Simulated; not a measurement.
# VN2Ca, r2SCAN +U: a self-consistent calculation at fixed positions

Program: an electronic-structure code (development build), plane waves with its own PAW datasets. The cell is a known structure type with other elements put in, at an estimated volume. It was generated, and needn't be a real material.

## Input

Lengths are in Å, energies in eV and positions fractional. Keys for the starting density, mixing and convergence are left out.

```yaml
crystal:
  lattice:
    - [3.16495862, 0.0, 0.0]
    - [-1.58247931, 2.74094072, 0.0]
    - [-1.58247931, 0.91364657, 5.49316015]
  atoms:
    - { symbol: V, position: [0.5, 0.5, 0.5] }
    - { symbol: "N", position: [0.2418, 0.7582, 0.7254] }
    - { symbol: "N", position: [0.7582, 0.2418, 0.2746] }
    - { symbol: Ca, position: [0.0, 0.0, 0.0] }
kpoints:
  mp_grid: { grid: [7, 7, 4], shift: [0.5, 0.5, 0.5] }
magnetization:
  spin_polarized: false
scf:
  occupations: { method: fermi_dirac }
  lower_state_search: "off"
hamiltonian:
  pseudopotentials: { kind: paw }
  xc: r2scan
  hubbard:
    projectors: all-electron-ortho-atomic
    sites: [{ species: V, l: d, u_eff: 4.44 }]
basis:
  ecutwfc: 500
```

## Result

- Free energy: -5507.5025 eV per cell, -1376.8756 eV per atom (its zero depends on the PAW datasets)
- Energy extrapolated to zero smearing: -5507.4614 eV per cell
- Valence electrons: 33
- k-points at the start of the run: 56
- Spin: not polarised

Electrons near each atom are the smooth valence density's integral over a sphere (radii in Å: V 1.40, N 1.02, Ca 1.40). The spheres may overlap, only waves up to 11 Å⁻¹ are summed, and the values aren't ionic charges.

| Atom | Electrons |
|---|---|
| V 1 | 12.09 |
| N 2 | 4.84 |
| N 3 | 4.84 |
| Ca 4 | 8.87 |

Eigenvalues of the Hubbard occupation matrices (for one spin):

- V 1 3d: 0.20 0.29 0.38 0.39 0.42

Long-wave Fourier components of the smooth valence density, as its integral over the cell times exp(-iG·r), in electrons:

| h k l | d, Å | Re | Im |
|---|---|---|---|
| 0 0 1 | 5.493 | -4.27 | 0.00 |
| 0 0 2 | 2.747 | 6.62 | 0.00 |
| 0 1 0 | 2.704 | -2.07 | 0.00 |
| 1 0 0 | 2.704 | -2.07 | 0.00 |
| 1 -1 -1 | 2.704 | -2.06 | 0.00 |
| 0 1 1 | 2.601 | 6.28 | 0.00 |
| 1 0 -1 | 2.601 | 6.28 | 0.00 |
| 1 -1 0 | 2.601 | 6.24 | 0.00 |
| 0 1 -1 | 2.282 | 15.8 | 0.00 |
| 1 -1 -2 | 2.282 | 15.9 | 0.00 |
| 1 0 1 | 2.282 | 15.8 | 0.00 |
| 0 1 2 | 2.107 | -0.99 | 0.00 |
| 1 0 -2 | 2.107 | -0.99 | 0.00 |
| 1 -1 1 | 2.107 | -0.93 | 0.00 |

A later search on this cell and these settings reached a state 58 meV per atom lower, so the state above isn't the ground state.
